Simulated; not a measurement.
# ZnI2, r2SCAN: a self-consistent calculation at fixed positions

Program: an electronic-structure code (development build), plane waves with its own PAW datasets. The cell is strained, with displaced atoms. It was generated, and needn't be a real material.

## Input

Lengths are in Å, energies in eV and positions fractional. Keys for the starting density, mixing and convergence are left out.

```yaml
crystal:
  lattice:
    - [4.27732, -0.06315, -0.098938]
    - [-2.193349, 3.731048, 0.020174]
    - [-2.323727, 1.20769, 7.235133]
  atoms:
    - { symbol: Zn, position: [0.996386, 0.007611, 0.968238] }
    - { symbol: I, position: [0.244711, 0.72449, 0.730616] }
    - { symbol: I, position: [0.741232, 0.207785, 0.247344] }
kpoints:
  mp_grid: { grid: [5, 5, 3], shift: [0.0, 0.0, 0.0] }
magnetization:
  spin_polarized: false
scf:
  occupations: { method: fermi_dirac, width: 0.02 }
  lower_state_search: "off"
hamiltonian:
  pseudopotentials: { kind: paw }
  xc: r2scan
basis:
  ecutwfc: 500
```

## Result

- Free energy: -18382.9259 eV per cell, -6127.6420 eV per atom (its zero depends on the PAW datasets)
- Energy extrapolated to zero smearing: -18382.9259 eV per cell
- Valence electrons: 46
- k-points at the start of the run: 38
- Spin: not polarised

Electrons near each atom are the smooth valence density's integral over a sphere (radii in Å: Zn 1.40, I 1.40). The spheres may overlap, only waves up to 11 Å⁻¹ are summed, and the values aren't ionic charges.

| Atom | Electrons |
|---|---|
| Zn 1 | 10.68 |
| I 2 | 15.03 |
| I 3 | 15.03 |

Long-wave Fourier components of the smooth valence density, as the integral over the cell of the density times exp(-iG·r), in electrons:

| h k l | d, Å | Re | Im |
|---|---|---|---|
| 0 0 1 | 7.189 | 9.17 | 2.00 |
| 1 -1 -1 | 3.714 | 9.37 | -1.26 |
| 0 1 0 | 3.655 | 10.3 | -0.18 |
| 0 0 2 | 3.594 | -14.5 | 0.36 |
| 1 0 0 | 3.573 | 8.75 | 0.20 |
| 1 0 -1 | 3.511 | -14.0 | -1.03 |
| 1 -1 0 | 3.506 | -13.5 | 4.49 |
| 0 1 1 | 3.480 | -12.9 | -4.98 |
| 1 -1 -2 | 3.126 | 27.9 | -9.05 |
| 0 1 -1 | 3.074 | 28.4 | 0.82 |
| 1 0 1 | 2.958 | 27.9 | 4.09 |
| 1 0 -2 | 2.856 | 9.72 | -3.20 |
| 1 -1 1 | 2.785 | 9.39 | 1.99 |
| 0 1 2 | 2.784 | 8.38 | 3.06 |

This state isn't known to be the ground state.
